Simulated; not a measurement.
# In2As2Sr, r2SCAN: a self-consistent calculation at fixed positions

Program: an electronic-structure code (development build), plane waves with its own PAW datasets. The cell is a known structure type with other elements put in, then strained and with its atoms displaced. It was generated, and needn't be a real material.

## Input

Lengths are in Å, energies in eV and positions fractional. Keys for the starting density, mixing and convergence are left out.

```yaml
crystal:
  lattice:
    - [2.142918, 3.702689, 0.010281]
    - [-2.131279, 3.695969, -7.0e-06]
    - [0.017923, -2.453649, 9.072869]
  atoms:
    - { symbol: In, position: [0.019726, 0.031384, 0.030987] }
    - { symbol: In, position: [0.632331, 0.573469, 0.740335] }
    - { symbol: As, position: [0.338887, 0.413976, 0.173742] }
    - { symbol: As, position: [0.138938, 0.17975, 0.606009] }
    - { symbol: Sr, position: [0.834516, 0.650451, 0.36323] }
kpoints:
  mp_grid: { grid: [5, 5, 2], shift: [0.0, 0.0, 0.0] }
magnetization:
  spin_polarized: false
scf:
  occupations: { method: fermi_dirac, width: 0.0196 }
  lower_state_search: "off"
hamiltonian:
  pseudopotentials: { kind: paw }
  xc: r2scan
basis:
  ecutwfc: 500
```

## Result

- Free energy: -24509.8704 eV per cell, -4901.9741 eV per atom (its zero depends on the PAW datasets)
- Energy extrapolated to zero smearing: -24509.8691 eV per cell
- Valence electrons: 66
- k-points at the start of the run: 26
- Spin: not polarised

Electrons near each atom are the smooth valence density's integral over a sphere (radii in Å: In 1.40, As 1.40, Sr 1.40). The spheres may overlap, only waves up to 11 Å⁻¹ are summed, and the values aren't ionic charges.

| Atom | Electrons |
|---|---|
| In 1 | 11.36 |
| In 2 | 11.41 |
| As 3 | 14.23 |
| As 4 | 14.19 |
| Sr 5 | 8.10 |

Long-wave Fourier components of the smooth valence density, as the integral over the cell of the density times exp(-iG·r), in electrons:

| h k l | d, Å | Re | Im |
|---|---|---|---|
| 0 0 1 | 9.076 | 0.65 | -0.88 |
| 0 0 2 | 4.538 | -5.87 | -20.6 |
| 1 0 0 | 3.675 | 7.04 | -8.14 |
| 1 1 -1 | 3.664 | -8.44 | 9.60 |
| 0 1 0 | 3.661 | -7.50 | -9.41 |
| 1 1 0 | 3.572 | 0.57 | -10.4 |
| 1 0 -1 | 3.571 | 4.52 | -2.34 |
| 0 1 -1 | 3.569 | 2.28 | -4.22 |
| 1 0 1 | 3.263 | -7.33 | -1.54 |
| 1 1 -2 | 3.247 | 6.55 | 0.90 |
| 0 1 1 | 3.244 | 2.66 | 5.16 |
| 1 1 1 | 3.064 | 34.9 | 11.9 |
| 0 1 -2 | 3.062 | 37.6 | -2.71 |
| 1 0 -2 | 3.056 | 34.9 | -2.06 |

This state isn't known to be the ground state.
